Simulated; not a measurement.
# CePrCo2O5, PBE: a self-consistent calculation at fixed positions

Program: an electronic-structure code (development build), plane waves with its own PAW datasets. The cell is a known structure type with other elements put in, then strained and with its atoms displaced. It was generated, and needn't be a real material.

## Input

Lengths are in Å, energies in eV and positions fractional. Keys for the starting density, mixing and convergence are left out.

```yaml
crystal:
  lattice:
    - [3.823814, 0.030411, 0.001833]
    - [0.030411, 3.808703, 0.013933]
    - [0.003532, 0.026857, 7.355704]
  atoms:
    - { symbol: Ce, position: [0.987839, 0.988481, 0.010502] }
    - { symbol: Pr, position: [0.99851, 0.995128, 0.500384] }
    - { symbol: Co, position: [0.501577, 0.505443, 0.26248] }
    - { symbol: Co, position: [0.490826, 0.502935, 0.742477] }
    - { symbol: O, position: [0.495642, 0.496334, 0.000569] }
    - { symbol: O, position: [0.996114, 0.506064, 0.315909] }
    - { symbol: O, position: [0.505535, 0.989645, 0.314043] }
    - { symbol: O, position: [0.999555, 0.501358, 0.689474] }
    - { symbol: O, position: [0.50062, 0.995436, 0.685138] }
kpoints:
  mp_grid: { grid: [5, 5, 3], shift: [0.5, 0.5, 0.5] }
magnetization:
  spin_polarized: false
scf:
  occupations: { method: fermi_dirac }
  lower_state_search: "off"
hamiltonian:
  pseudopotentials: { kind: paw }
  xc: pbe
basis:
  ecutwfc: 420
```

## Result

- Free energy: -26604.7695 eV per cell, -2956.0855 eV per atom (its zero depends on the PAW datasets)
- Energy extrapolated to zero smearing: -26604.4379 eV per cell
- Valence electrons: 89
- k-points at the start of the run: 38
- Spin: not polarised

Electrons near each atom are the smooth valence density's integral over a sphere (radii in Å: Ce 1.40, Pr 1.40, Co 1.39, O 0.95). The spheres may overlap, only waves up to 11 Å⁻¹ are summed, and the values aren't ionic charges.

| Atom | Electrons |
|---|---|
| Ce 1 | 9.22 |
| Pr 2 | 10.67 |
| Co 3 | 17.52 |
| Co 4 | 17.50 |
| O 5 | 5.67 |
| O 6 | 5.72 |
| O 7 | 5.72 |
| O 8 | 5.70 |
| O 9 | 5.71 |

Long-wave Fourier components of the smooth valence density, as its integral over the cell times exp(-iG·r), in electrons:

| h k l | d, Å | Re | Im |
|---|---|---|---|
| 0 0 1 | 7.356 | -6.41 | -0.55 |
| 1 0 0 | 3.823 | -19.0 | 0.10 |
| 0 1 0 | 3.808 | -19.0 | 2.02 |
| 0 0 2 | 3.678 | -22.7 | 0.15 |
| 1 0 1 | 3.394 | -3.01 | -0.12 |
| 0 1 1 | 3.392 | -3.77 | -0.65 |
| 1 0 -1 | 3.391 | -5.33 | 0.40 |
| 0 1 -1 | 3.372 | -4.82 | 0.21 |
| 1 1 0 | 2.720 | 19.9 | 0.78 |
| 1 -1 0 | 2.677 | 19.6 | 1.37 |
| 0 1 2 | 2.655 | 27.3 | -2.14 |
| 1 0 2 | 2.652 | 27.1 | -0.40 |
| 1 0 -2 | 2.649 | 27.5 | 1.56 |
| 0 1 -2 | 2.636 | 27.5 | 0.72 |

This state isn't known to be the ground state.
